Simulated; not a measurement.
# F10W4Mn2, PBE: a self-consistent calculation at fixed positions

Program: an electronic-structure code (development build), plane waves with its own PAW datasets. The cell is a known structure type with other elements put in, then strained and with its atoms displaced. It was generated, and needn't be a real material.

## Input

Lengths are in Å, energies in eV and positions fractional. Keys for the starting density, mixing and convergence are left out.

```yaml
crystal:
  lattice:
    - [0.070726, 5.130854, -0.02856]
    - [5.315345, -2.493844, 0.070363]
    - [2.912498, 0.079585, -6.998884]
  atoms:
    - { symbol: F, position: [0.205928, 0.053339, 0.713598] }
    - { symbol: F, position: [0.777702, 0.998433, 0.263741] }
    - { symbol: F, position: [0.015635, 0.344372, 0.865618] }
    - { symbol: F, position: [0.676891, 0.676236, 0.62845] }
    - { symbol: F, position: [0.004855, 0.63332, 0.120047] }
    - { symbol: F, position: [0.30075, 0.373274, 0.351215] }
    - { symbol: W, position: [0.621422, 0.233717, 0.738456] }
    - { symbol: W, position: [0.363017, 0.70376, 0.763471] }
    - { symbol: W, position: [0.354211, 0.695866, 0.293585] }
    - { symbol: W, position: [0.645098, 0.321541, 0.224428] }
    - { symbol: Mn, position: [0.965243, 0.017321, 0.982782] }
    - { symbol: Mn, position: [0.04996, 0.999429, 0.495559] }
    - { symbol: F, position: [0.326443, 0.170189, 0.061415] }
    - { symbol: F, position: [0.27463, 0.857815, 0.432546] }
    - { symbol: F, position: [0.619563, 0.807657, 0.977643] }
    - { symbol: F, position: [0.769294, 0.17268, 0.521952] }
kpoints:
  mp_grid: { grid: [4, 4, 3], shift: [0.0, 0.0, 0.0] }
magnetization:
  spin_polarized: false
scf:
  occupations: { method: fermi_dirac }
  lower_state_search: "off"
hamiltonian:
  pseudopotentials: { kind: paw }
  xc: pbe
basis:
  ecutwfc: 420
```

## Result

- Free energy: -57391.0191 eV per cell, -3586.9387 eV per atom (its zero depends on the PAW datasets)
- Energy extrapolated to zero smearing: -57390.6678 eV per cell
- Valence electrons: 156
- k-points at the start of the run: 26
- Spin: not polarised

Electrons near each atom are the smooth valence density's integral over a sphere (radii in Å: F 0.96, W 1.40, Mn 1.40). The spheres may overlap, only waves up to 11 Å⁻¹ are summed, and the values aren't ionic charges.

| Atom | Electrons |
|---|---|
| F 1 | 6.80 |
| F 2 | 6.74 |
| F 3 | 6.88 |
| F 4 | 6.77 |
| F 5 | 6.79 |
| F 6 | 7.01 |
| W 7 | 12.47 |
| W 8 | 12.47 |
| W 9 | 13.58 |
| W 10 | 12.52 |
| Mn 11 | 15.98 |
| Mn 12 | 15.35 |
| F 13 | 6.74 |
| F 14 | 6.95 |
| F 15 | 6.83 |
| F 16 | 6.76 |

Long-wave Fourier components of the smooth valence density, as its integral over the cell times exp(-iG·r), in electrons:

| h k l | d, Å | Re | Im |
|---|---|---|---|
| 0 0 1 | 7.029 | -2.52 | -1.90 |
| 0 1 1 | 5.037 | -2.24 | 3.28 |
| 0 1 0 | 4.961 | 24.9 | -2.99 |
| 1 0 0 | 4.595 | 0.18 | -3.91 |
| 1 -1 0 | 4.518 | 4.91 | 7.20 |
| 1 0 1 | 4.218 | 2.84 | 7.68 |
| 1 -1 -1 | 4.112 | 4.26 | 3.70 |
| 0 1 2 | 3.565 | 28.0 | 3.29 |
| 1 0 -1 | 3.558 | 6.35 | 5.91 |
| 1 -1 1 | 3.551 | 0.97 | 5.97 |
| 0 0 2 | 3.514 | -3.73 | 3.43 |
| 0 1 -1 | 3.485 | -5.76 | -7.70 |
| 1 0 2 | 3.078 | 45.5 | 3.19 |
| 1 -1 -2 | 3.018 | 50.0 | 2.33 |

This state isn't known to be the ground state.
